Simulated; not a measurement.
# F12Sb2Mn, BLYP: a self-consistent calculation at fixed positions

Program: an electronic-structure code (development build), plane waves with its own PAW datasets. The cell is strained, with displaced atoms. It was generated, and needn't be a real material. It carries a charge of -2 e.

## Input

Lengths are in Å, energies in eV and positions fractional. Keys for the starting density, mixing and convergence are left out.

```yaml
crystal:
  lattice:
    - [5.303686, -0.079542, -0.043784]
    - [2.547743, 4.934332, -0.006002]
    - [0.018839, 2.747788, 8.204753]
  atoms:
    - { symbol: F, position: [0.950404, 0.194866, 0.572101] }
    - { symbol: F, position: [0.00032, 0.796277, 0.435685] }
    - { symbol: F, position: [0.958565, 0.219617, 0.869032] }
    - { symbol: F, position: [0.044543, 0.784661, 0.131249] }
    - { symbol: Sb, position: [0.218507, 0.02713, 0.758189] }
    - { symbol: Sb, position: [0.794046, 0.993489, 0.267701] }
    - { symbol: F, position: [0.493174, 0.780633, 0.934244] }
    - { symbol: F, position: [0.459772, 0.221636, 0.084557] }
    - { symbol: Mn, position: [0.485096, 0.497311, 0.514114] }
    - { symbol: F, position: [0.479666, 0.739972, 0.659924] }
    - { symbol: F, position: [0.533517, 0.214656, 0.329912] }
    - { symbol: F, position: [0.045253, 0.820107, 0.782349] }
    - { symbol: F, position: [0.953459, 0.2222, 0.216081] }
    - { symbol: F, position: [0.397363, 0.17355, 0.703831] }
    - { symbol: F, position: [0.548552, 0.773217, 0.323353] }
kpoints:
  mp_grid: { grid: [4, 4, 3], shift: [0.0, 0.5, 0.5] }
magnetization:
  spin_polarized: false
scf:
  occupations: { method: fermi_dirac }
  lower_state_search: "off"
hamiltonian:
  pseudopotentials: { kind: paw }
  xc: blyp
total_charge: -2
basis:
  ecutwfc: 420
```

## Result

- Free energy: -26610.5404 eV per cell, -1774.0360 eV per atom (its zero depends on the PAW datasets)
- Energy extrapolated to zero smearing: -26610.4474 eV per cell
- Valence electrons: 131
- k-points at the start of the run: 24
- Spin: not polarised

Electrons near each atom are the smooth valence density's integral over a sphere (radii in Å: F 0.96, Sb 1.40, Mn 1.40). The spheres may overlap, only waves up to 11 Å⁻¹ are summed, and the values aren't ionic charges.

| Atom | Electrons |
|---|---|
| F 1 | 6.84 |
| F 2 | 7.06 |
| F 3 | 6.82 |
| F 4 | 6.72 |
| Sb 5 | 16.86 |
| Sb 6 | 16.42 |
| F 7 | 6.82 |
| F 8 | 6.74 |
| Mn 9 | 14.35 |
| F 10 | 6.78 |
| F 11 | 7.04 |
| F 12 | 6.89 |
| F 13 | 6.84 |
| F 14 | 7.20 |
| F 15 | 6.74 |

Long-wave Fourier components of the smooth valence density, as the integral over the cell of the density times exp(-iG·r), in electrons:

| h k l | d, Å | Re | Im |
|---|---|---|---|
| 0 0 1 | 8.196 | -14.7 | 0.91 |
| 0 1 1 | 4.802 | 10.6 | -0.95 |
| 0 1 0 | 4.710 | 27.4 | -1.16 |
| 1 0 0 | 4.689 | -6.67 | -2.74 |
| 1 1 0 | 4.553 | 23.0 | -2.30 |
| 1 0 -1 | 4.380 | -16.8 | -3.49 |
| 1 1 1 | 4.273 | 19.1 | -2.90 |
| 0 0 2 | 4.098 | -20.7 | 0.93 |
| 1 0 1 | 3.818 | 36.6 | -4.11 |
| 0 1 2 | 3.742 | -42.6 | 10.3 |
| 1 1 -1 | 3.741 | -42.8 | -3.09 |
| 0 1 -1 | 3.614 | 11.1 | -2.25 |
| 1 0 -2 | 3.361 | -5.35 | -0.73 |
| 1 1 2 | 3.314 | 11.4 | 0.88 |

This state isn't known to be the ground state. Spin polarisation was switched off, and a magnetic state may lie much lower.
